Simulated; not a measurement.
# CuRe, r2SCAN with spin-orbit coupling: a self-consistent calculation at fixed positions

Program: an electronic-structure code (development build), plane waves with its own PAW datasets. The cell is a known structure type with other elements put in, then strained and with its atoms displaced. It was generated, and needn't be a real material.

## Input

Lengths are in Å, energies in eV and positions fractional. Keys for the starting density, mixing and convergence are left out.

```yaml
crystal:
  lattice:
    - [1.527435, 2.725029, -0.022475]
    - [-1.432855, 2.670423, 0.040212]
    - [-0.061386, 0.010028, 2.949415]
  atoms:
    - { symbol: Cu, position: [0.007068, 0.992638, 0.016112], spin: 1, spin_axis: [-0.02081, 0.0034, 0.99978] }
    - { symbol: Re, position: [0.332287, 0.34532, 0.492691], spin: 2, spin_axis: [-0.02081, 0.0034, 0.99978] }
kpoints:
  mp_grid: { grid: [7, 7, 6], shift: [0.0, 0.5, 0.5] }
magnetization:
  noncollinear: true
  spin_orbit: true
scf:
  occupations: { method: fermi_dirac }
hamiltonian:
  pseudopotentials: { kind: paw_fr }
  xc: r2scan
basis:
  ecutwfc: 500
```

## Result

- Free energy: -17482.0564 eV per cell, -8741.0282 eV per atom (its zero depends on the PAW datasets)
- Energy extrapolated to zero smearing: -17482.0344 eV per cell
- Valence electrons: 34
- k-points at the start of the run: 294
- Spin: spinor wavefunctions, with every site's spin moment under 0.01 μB

Electrons near each atom are the smooth valence density's integral over a sphere (radii in Å: Cu 1.40, Re 1.40). The spheres may overlap, only waves up to 11 Å⁻¹ are summed, and the values aren't ionic charges.

| Atom | Electrons |
|---|---|
| Cu 1 | 20.36 |
| Re 2 | 14.32 |

Long-wave Fourier components of the smooth valence density, as its integral over the cell times exp(-iG·r), in electrons:

| h k l | d, Å | Re | Im |
|---|---|---|---|
| 0 0 1 | 2.947 | 6.24 | -1.84 |
| 1 1 0 | 2.696 | 10.6 | 6.59 |
| 1 0 0 | 2.633 | 10.1 | -6.76 |
| 0 1 0 | 2.554 | 9.55 | -4.96 |
| 1 0 -1 | 1.997 | 13.7 | 4.46 |
| 1 1 1 | 1.997 | 13.4 | -5.09 |
| 1 1 -1 | 1.982 | 12.9 | -2.92 |
| 0 1 1 | 1.970 | 13.5 | 3.12 |
| 1 0 1 | 1.932 | 12.8 | 2.17 |
| 0 1 -1 | 1.893 | 13.1 | 4.84 |
| 2 1 0 | 1.561 | 11.6 | -0.54 |
| 1 2 0 | 1.512 | 11.0 | 0.08 |
| 1 -1 0 | 1.478 | 10.6 | -0.58 |
| 0 0 2 | 1.474 | 10.3 | -1.48 |

This state isn't known to be the ground state.
